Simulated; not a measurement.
# B2Ir3Si, r2SCAN: a self-consistent calculation at fixed positions

Program: an electronic-structure code (development build), plane waves with its own PAW datasets. The cell is a known structure type with other elements put in, at an estimated volume. It was generated, and needn't be a real material.

## Input

Lengths are in Å, energies in eV and positions fractional. Keys for the starting density, mixing and convergence are left out.

```yaml
crystal:
  lattice:
    - [5.203066, 0.0, 0.0]
    - [2.601533, -4.510959, 0.0]
    - [0.062468, 0.0, -2.982283]
  atoms:
    - { symbol: B, position: [0.333, 0.334, 0.0] }
    - { symbol: B, position: [0.667, 0.666, 0.0] }
    - { symbol: Ir, position: [0.5, 0.5, 0.5] }
    - { symbol: Ir, position: [0.0, 0.5, 0.5] }
    - { symbol: Ir, position: [0.5, 0.0, 0.5] }
    - { symbol: Si, position: [0.0, 0.0, 0.0] }
kpoints:
  mp_grid: { grid: [4, 4, 6], shift: [0.0, 0.0, 0.5] }
magnetization:
  spin_polarized: false
scf:
  occupations: { method: fermi_dirac, width: 0.1329 }
  lower_state_search: "off"
hamiltonian:
  pseudopotentials: { kind: paw }
  xc: r2scan
basis:
  ecutwfc: 500
```

## Result

- Free energy: -36796.5080 eV per cell, -6132.7513 eV per atom (its zero depends on the PAW datasets)
- Energy extrapolated to zero smearing: -36796.4428 eV per cell
- Valence electrons: 61
- k-points at the start of the run: 30
- Spin: not polarised

Electrons near each atom are the smooth valence density's integral over a sphere (radii in Å: B 1.15, Ir 1.40, Si 1.40). The spheres may overlap, only waves up to 11 Å⁻¹ are summed, and the values aren't ionic charges.

| Atom | Electrons |
|---|---|
| B 1 | 3.60 |
| B 2 | 3.60 |
| Ir 3 | 16.71 |
| Ir 4 | 16.71 |
| Ir 5 | 16.69 |
| Si 6 | 2.92 |

Long-wave Fourier components of the smooth valence density, as its integral over the cell times exp(-iG·r), in electrons:

| h k l | d, Å | Re | Im |
|---|---|---|---|
| 0 1 0 | 4.511 | -13.1 | 0.00 |
| 1 0 0 | 4.506 | -13.1 | 0.00 |
| 1 1 0 | 4.506 | -13.1 | 0.00 |
| 0 0 1 | 2.982 | -26.1 | 0.00 |
| 1 2 0 | 2.603 | -5.96 | 0.00 |
| 1 -1 0 | 2.603 | -5.96 | 0.00 |
| 2 1 0 | 2.601 | -5.96 | 0.00 |
| 1 0 1 | 2.508 | 7.57 | 0.00 |
| 1 1 1 | 2.508 | 7.57 | 0.00 |
| 0 1 1 | 2.488 | 7.46 | 0.00 |
| 0 1 -1 | 2.488 | 7.46 | 0.00 |
| 1 0 -1 | 2.466 | 7.38 | 0.00 |
| 1 1 -1 | 2.466 | 7.38 | 0.00 |
| 0 2 0 | 2.256 | 20.4 | 0.00 |

This state isn't known to be the ground state.
